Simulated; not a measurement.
# Zn4Au4, r2SCAN: a self-consistent calculation at fixed positions

Program: an electronic-structure code (development build), plane waves with its own PAW datasets. The cell is strained, with displaced atoms. It was generated, and needn't be a real material.

## Input

Lengths are in Å, energies in eV and positions fractional. Keys for the starting density, mixing and convergence are left out.

```yaml
crystal:
  lattice:
    - [3.104455, 3.094316, -3.102095]
    - [-3.096715, 3.091492, 3.107011]
    - [3.07932, 0.006328, 3.083288]
  atoms:
    - { symbol: Zn, position: [0.273232, 0.251191, 0.48969] }
    - { symbol: Zn, position: [0.746021, 0.734179, 0.489657] }
    - { symbol: Zn, position: [0.481309, 0.028434, 0.007348] }
    - { symbol: Zn, position: [0.011271, 0.532389, 0.021495] }
    - { symbol: Au, position: [0.989972, 0.983581, 0.985886] }
    - { symbol: Au, position: [0.500448, 0.510788, 0.033096] }
    - { symbol: Au, position: [0.724572, 0.258556, 0.495948] }
    - { symbol: Au, position: [0.26327, 0.779976, 0.498606] }
kpoints:
  mp_grid: { grid: [4, 4, 4], shift: [0.0, 0.5, 0.5] }
magnetization:
  spin_polarized: false
scf:
  occupations: { method: gaussian, width: 0.1734 }
  lower_state_search: "off"
hamiltonian:
  pseudopotentials: { kind: paw }
  xc: r2scan
basis:
  ecutwfc: 500
```

## Result

- Free energy: -65957.5242 eV per cell, -8244.6905 eV per atom (its zero depends on the PAW datasets)
- Energy extrapolated to zero smearing: -65957.5122 eV per cell
- Valence electrons: 124
- k-points at the start of the run: 32
- Spin: not polarised

Electrons near each atom are the smooth valence density's integral over a sphere (radii in Å: Zn 1.40, Au 1.40). The spheres may overlap, only waves up to 11 Å⁻¹ are summed, and the values aren't ionic charges.

| Atom | Electrons |
|---|---|
| Zn 1 | 11.59 |
| Zn 2 | 11.58 |
| Zn 3 | 11.58 |
| Zn 4 | 11.49 |
| Au 5 | 18.00 |
| Au 6 | 18.06 |
| Au 7 | 18.04 |
| Au 8 | 18.04 |

Long-wave Fourier components of the smooth valence density, as its integral over the cell times exp(-iG·r), in electrons:

| h k l | d, Å | Re | Im |
|---|---|---|---|
| 1 0 0 | 5.058 | -5.59 | -0.95 |
| 0 1 0 | 5.054 | 1.02 | 2.65 |
| 1 -1 0 | 4.388 | 0.78 | -10.7 |
| 0 0 1 | 4.358 | -0.43 | -5.37 |
| 0 1 1 | 3.305 | -0.42 | 7.17 |
| 1 0 1 | 3.304 | 4.79 | 2.31 |
| 1 0 -1 | 3.299 | 4.75 | -3.94 |
| 0 1 -1 | 3.295 | -0.46 | -1.96 |
| 1 -1 -1 | 3.094 | 14.1 | 2.90 |
| 1 1 0 | 3.093 | 13.7 | 2.31 |
| 1 -1 1 | 3.090 | 13.6 | 1.70 |
| 2 -1 0 | 2.645 | 1.12 | 3.29 |
| 1 -2 0 | 2.644 | -0.17 | -3.88 |
| 2 0 0 | 2.529 | 0.61 | 2.22 |

This state isn't known to be the ground state.
